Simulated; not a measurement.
# SnEuPd2, r2SCAN +U: a self-consistent calculation at fixed positions

Program: an electronic-structure code (development build), plane waves with its own PAW datasets. The cell is a known structure type with other elements put in, then strained and with its atoms displaced. It was generated, and needn't be a real material.

## Input

Lengths are in Å, energies in eV and positions fractional. Keys for the starting density, mixing and convergence are left out.

```yaml
crystal:
  lattice:
    - [0.011107, 3.494004, 3.505728]
    - [3.47014, 0.021625, 3.49521]
    - [3.488623, 3.501969, 0.003142]
  atoms:
    - { symbol: Sn, position: [0.616911, 0.498968, 0.42876] }
    - { symbol: Eu, position: [0.0436, 0.064147, 0.908093] }
    - { symbol: Pd, position: [0.328304, 0.166879, 0.2358] }
    - { symbol: Pd, position: [0.710399, 0.727669, 0.792723] }
kpoints:
  mp_grid: { grid: [5, 5, 5], shift: [0.5, 0.5, 0.0] }
magnetization:
  spin_polarized: true
scf:
  occupations: { method: fermi_dirac }
hamiltonian:
  pseudopotentials: { kind: paw }
  xc: r2scan
  hubbard:
    projectors: all-electron-ortho-atomic
    sites:
      - { species: Eu, l: f, u_eff: 2.95 }
      - { species: Pd, l: d, u_eff: 2.15 }
basis:
  ecutwfc: 500
```

## Result

- Free energy: -28790.7972 eV per cell, -7197.6993 eV per atom (its zero depends on the PAW datasets)
- Energy extrapolated to zero smearing: -28790.7483 eV per cell
- Valence electrons: 67
- k-points at the start of the run: 63
- Spin: collinear
- Total spin moment of the cell: about 7.1 μB

Electrons near each atom are the smooth valence density's integral over a sphere (radii in Å: Sn 1.40, Eu 1.40, Pd 1.40). The spheres may overlap, only waves up to 11 Å⁻¹ are summed, and the values aren't ionic charges. The spin moments are the program's own, from other spheres that don't overlap.

| Atom | Electrons | Spin moment, μB |
|---|---|---|
| Sn 1 | 12.29 | 0.01 |
| Eu 2 | 15.00 | 6.74 |
| Pd 3 | 17.37 | 0.00 |
| Pd 4 | 17.42 | -0.01 |

Long-wave Fourier components of the smooth valence density, as the integral over the cell of the density times exp(-iG·r), in electrons:

| h k l | d, Å | Re | Im |
|---|---|---|---|
| 1 1 1 | 4.040 | 2.34 | 1.59 |
| 0 0 1 | 4.035 | 6.04 | 1.79 |
| 1 0 0 | 4.022 | -6.00 | 4.71 |
| 0 1 0 | 4.006 | 6.08 | -3.07 |
| 1 1 0 | 3.499 | -9.67 | -18.4 |
| 1 0 1 | 3.487 | -5.78 | 6.07 |
| 0 1 1 | 3.474 | -4.56 | 0.11 |
| 2 1 1 | 2.475 | 29.3 | -8.67 |
| 1 1 2 | 2.471 | 33.0 | 5.37 |
| 1 0 -1 | 2.468 | 24.5 | -12.7 |
| 0 1 -1 | 2.465 | 28.3 | -1.50 |
| 1 2 1 | 2.462 | 30.7 | 2.71 |
| 1 -1 0 | 2.451 | 27.5 | -10.7 |
| 2 2 1 | 2.111 | -1.01 | -0.82 |

This state isn't known to be the ground state.
